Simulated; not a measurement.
# Hg2Pr2Rb2Se6, PBEsol: a self-consistent calculation at fixed positions

Program: an electronic-structure code (development build), plane waves with its own PAW datasets. The cell is a known structure type with other elements put in, then strained and with its atoms displaced. It was generated, and needn't be a real material.

## Input

Lengths are in Å, energies in eV and positions fractional. Keys for the starting density, mixing and convergence are left out.

```yaml
crystal:
  lattice:
    - [4.37176, 0.079236, -0.056345]
    - [2.042147, -7.836336, 0.073588]
    - [0.146027, 0.145385, -11.006475]
  atoms:
    - { symbol: Hg, position: [0.468063, 0.069279, 0.740506] }
    - { symbol: Hg, position: [0.552036, 0.898508, 0.263758] }
    - { symbol: Pr, position: [0.970392, 0.001321, 0.011437] }
    - { symbol: Pr, position: [0.991545, 0.029199, 0.504951] }
    - { symbol: Rb, position: [0.70158, 0.51882, 0.762082] }
    - { symbol: Rb, position: [0.244566, 0.492644, 0.256927] }
    - { symbol: Se, position: [0.351707, 0.260589, 0.969297] }
    - { symbol: Se, position: [0.595018, 0.746202, 0.458528] }
    - { symbol: Se, position: [0.642088, 0.739743, 0.04722] }
    - { symbol: Se, position: [0.374772, 0.259897, 0.570124] }
    - { symbol: Se, position: [0.055399, 0.869114, 0.732908] }
    - { symbol: Se, position: [0.943996, 0.095074, 0.243861] }
kpoints:
  mp_grid: { grid: [4, 3, 2], shift: [0.0, 0.5, 0.0] }
magnetization:
  spin_polarized: false
scf:
  occupations: { method: gaussian, width: 0.0296 }
  lower_state_search: "off"
hamiltonian:
  pseudopotentials: { kind: paw }
  xc: pbesol
basis:
  ecutwfc: 420
```

## Result

- Free energy: -80009.8786 eV per cell, -6667.4899 eV per atom (its zero depends on the PAW datasets)
- Energy extrapolated to zero smearing: -80009.8570 eV per cell
- Valence electrons: 180
- k-points at the start of the run: 14
- Spin: not polarised

Electrons near each atom are the smooth valence density's integral over a sphere (radii in Å: Hg 1.40, Pr 1.40, Rb 1.40, Se 1.40). The spheres may overlap, only waves up to 11 Å⁻¹ are summed, and the values aren't ionic charges.

| Atom | Electrons |
|---|---|
| Hg 1 | 18.68 |
| Hg 2 | 18.71 |
| Pr 3 | 10.42 |
| Pr 4 | 10.40 |
| Rb 5 | 7.44 |
| Rb 6 | 7.45 |
| Se 7 | 14.92 |
| Se 8 | 15.01 |
| Se 9 | 15.00 |
| Se 10 | 15.14 |
| Se 11 | 15.04 |
| Se 12 | 15.16 |

Long-wave Fourier components of the smooth valence density, as its integral over the cell times exp(-iG·r), in electrons:

| h k l | d, Å | Re | Im |
|---|---|---|---|
| 0 0 1 | 11.001 | -2.53 | 0.52 |
| 0 1 0 | 7.870 | 57.7 | 4.26 |
| 0 1 -1 | 6.479 | -18.8 | -0.48 |
| 0 1 1 | 6.325 | 11.5 | -2.31 |
| 0 0 2 | 5.500 | -9.62 | -10.1 |
| 0 1 -2 | 4.563 | -14.7 | -0.09 |
| 0 1 2 | 4.456 | -25.9 | -9.82 |
| 1 0 0 | 4.249 | -26.9 | 1.39 |
| 1 1 0 | 4.171 | -24.2 | 0.59 |
| 1 0 1 | 4.006 | 20.5 | -0.18 |
| 0 2 0 | 3.935 | -7.08 | 1.04 |
| 1 1 1 | 3.923 | -19.5 | 1.50 |
| 1 0 -1 | 3.922 | -12.1 | 5.69 |
| 1 1 -1 | 3.878 | 13.9 | 3.87 |

This state isn't known to be the ground state.
